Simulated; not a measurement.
# O4N4Nb4, PBE: a self-consistent calculation at fixed positions

Program: an electronic-structure code (development build), plane waves with its own PAW datasets. The cell matches entry 1525453 of the Crystallography Open Database, at 0.991 times its volume per atom.

## Input

Lengths are in Å, energies in eV and positions fractional. Keys for the starting density, mixing and convergence are left out.

```yaml
crystal:
  lattice:
    - [4.95542, 0.0, 0.0]
    - [0.0, 5.018235, 0.0]
    - [-0.919574, 0.0, 5.095458]
  atoms:
    - { symbol: O, position: [0.0636, 0.3244, 0.3476] }
    - { symbol: O, position: [0.9364, 0.8244, 0.1524] }
    - { symbol: O, position: [0.9364, 0.6756, 0.6524] }
    - { symbol: O, position: [0.0636, 0.1756, 0.8476] }
    - { symbol: "N", position: [0.4402, 0.7546, 0.4782] }
    - { symbol: "N", position: [0.5598, 0.2546, 0.0218] }
    - { symbol: "N", position: [0.5598, 0.2454, 0.5218] }
    - { symbol: "N", position: [0.4402, 0.7454, 0.9782] }
    - { symbol: Nb, position: [0.2911, 0.0472, 0.2151] }
    - { symbol: Nb, position: [0.7089, 0.5472, 0.2849] }
    - { symbol: Nb, position: [0.7089, 0.9528, 0.7849] }
    - { symbol: Nb, position: [0.2911, 0.4528, 0.7151] }
kpoints:
  mp_grid: { grid: [4, 4, 4], shift: [0.0, 0.0, 0.5] }
magnetization:
  spin_polarized: false
scf:
  occupations: { method: fermi_dirac }
  lower_state_search: "off"
hamiltonian:
  pseudopotentials: { kind: paw }
  xc: pbe
basis:
  ecutwfc: 420
```

## Result

- Free energy: -22025.6917 eV per cell, -1835.4743 eV per atom (its zero depends on the PAW datasets)
- Energy extrapolated to zero smearing: -22025.6916 eV per cell
- Valence electrons: 96
- k-points at the start of the run: 24
- Spin: not polarised

Electrons near each atom are the smooth valence density's integral over a sphere (radii in Å: O 0.95, N 1.02, Nb 1.40). The spheres may overlap, only waves up to 11 Å⁻¹ are summed, and the values aren't ionic charges.

| Atom | Electrons |
|---|---|
| O 1 | 5.79 |
| O 2 | 5.79 |
| O 3 | 5.79 |
| O 4 | 5.79 |
| N 5 | 5.09 |
| N 6 | 5.09 |
| N 7 | 5.09 |
| N 8 | 5.09 |
| Nb 9 | 11.87 |
| Nb 10 | 11.87 |
| Nb 11 | 11.87 |
| Nb 12 | 11.87 |

Long-wave Fourier components of the smooth valence density, as its integral over the cell times exp(-iG·r), in electrons:

| h k l | d, Å | Re | Im |
|---|---|---|---|
| 1 0 0 | 4.877 | -6.37 | 0.00 |
| 0 1 1 | 3.575 | 11.2 | 0.00 |
| 0 1 -1 | 3.575 | 11.2 | 0.00 |
| 1 1 0 | 3.497 | -9.74 | 0.00 |
| 1 -1 0 | 3.497 | 9.74 | 0.00 |
| 1 1 -1 | 3.072 | 25.3 | 0.00 |
| 1 -1 -1 | 3.072 | 25.3 | 0.00 |
| 1 1 1 | 2.726 | -16.1 | 0.00 |
| 1 -1 1 | 2.726 | -16.1 | 0.00 |
| 0 0 2 | 2.548 | -13.7 | 0.00 |
| 0 2 0 | 2.509 | -3.45 | 0.00 |
| 1 0 -2 | 2.443 | -8.55 | 0.00 |
| 2 0 0 | 2.438 | 1.09 | 0.00 |
| 0 1 2 | 2.272 | 6.86 | 0.00 |

This state isn't known to be the ground state.
